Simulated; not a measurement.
# Bi6Ir2, a composed functional: a self-consistent calculation at fixed positions

Program: an electronic-structure code (development build), plane waves with its own PAW datasets. The cell is a known structure type with other elements put in, at an estimated volume. It was generated, and needn't be a real material.

## Input

Lengths are in Å, energies in eV and positions fractional. Keys for the starting density, mixing and convergence are left out.

```yaml
crystal:
  lattice:
    - [5.954814, 0.0, 0.0]
    - [0.0, 5.954814, 0.0]
    - [0.0, 0.0, 5.954814]
  atoms:
    - { symbol: Bi, position: [0.25, 0.0, 0.5] }
    - { symbol: Bi, position: [0.5, 0.75, 0.0] }
    - { symbol: Bi, position: [0.75, 0.0, 0.5] }
    - { symbol: Bi, position: [0.5, 0.25, 0.0] }
    - { symbol: Bi, position: [0.0, 0.5, 0.75] }
    - { symbol: Bi, position: [0.0, 0.5, 0.25] }
    - { symbol: Ir, position: [0.0, 0.0, 0.0] }
    - { symbol: Ir, position: [0.5, 0.5, 0.5] }
kpoints:
  mp_grid: { grid: [3, 3, 3], shift: [0.5, 0.5, 0.5] }
magnetization:
  spin_polarized: false
scf:
  occupations: { method: fermi_dirac }
  lower_state_search: "off"
hamiltonian:
  pseudopotentials: { kind: paw }
  xc: { exchange: { b88: 0.24, slater: 0.76 }, correlation: lyp }
basis:
  ecutwfc: 420
```

## Result

- Free energy: -95789.9914 eV per cell, -11973.7489 eV per atom (its zero depends on the PAW datasets)
- Energy extrapolated to zero smearing: -95789.9013 eV per cell
- Valence electrons: 124
- k-points at the start of the run: 4
- Spin: not polarised

Electrons near each atom are the smooth valence density's integral over a sphere (radii in Å: Bi 1.40, Ir 1.40). The spheres may overlap, only waves up to 11 Å⁻¹ are summed, and the values aren't ionic charges.

| Atom | Electrons |
|---|---|
| Bi 1 | 12.79 |
| Bi 2 | 12.79 |
| Bi 3 | 12.79 |
| Bi 4 | 12.79 |
| Bi 5 | 12.79 |
| Bi 6 | 12.79 |
| Ir 7 | 15.56 |
| Ir 8 | 15.56 |

Long-wave Fourier components of the smooth valence density, as its integral over the cell times exp(-iG·r), in electrons:

| h k l | d, Å | Re | Im |
|---|---|---|---|
| 0 1 1 | 4.211 | 4.79 | 0.00 |
| 0 1 -1 | 4.211 | 4.79 | 0.00 |
| 1 0 1 | 4.211 | 4.79 | 0.00 |
| 1 0 -1 | 4.211 | 4.79 | 0.00 |
| 1 1 0 | 4.211 | 4.79 | 0.00 |
| 1 -1 0 | 4.211 | 4.79 | 0.00 |
| 0 0 2 | 2.977 | 35.3 | 0.00 |
| 0 2 0 | 2.977 | 35.3 | 0.00 |
| 2 0 0 | 2.977 | 35.3 | 0.00 |
| 0 1 2 | 2.663 | 27.4 | 0.00 |
| 0 1 -2 | 2.663 | 27.4 | 0.00 |
| 0 2 1 | 2.663 | -27.4 | 0.00 |
| 0 2 -1 | 2.663 | -27.4 | 0.00 |
| 1 0 2 | 2.663 | -27.4 | 0.00 |

This state isn't known to be the ground state.
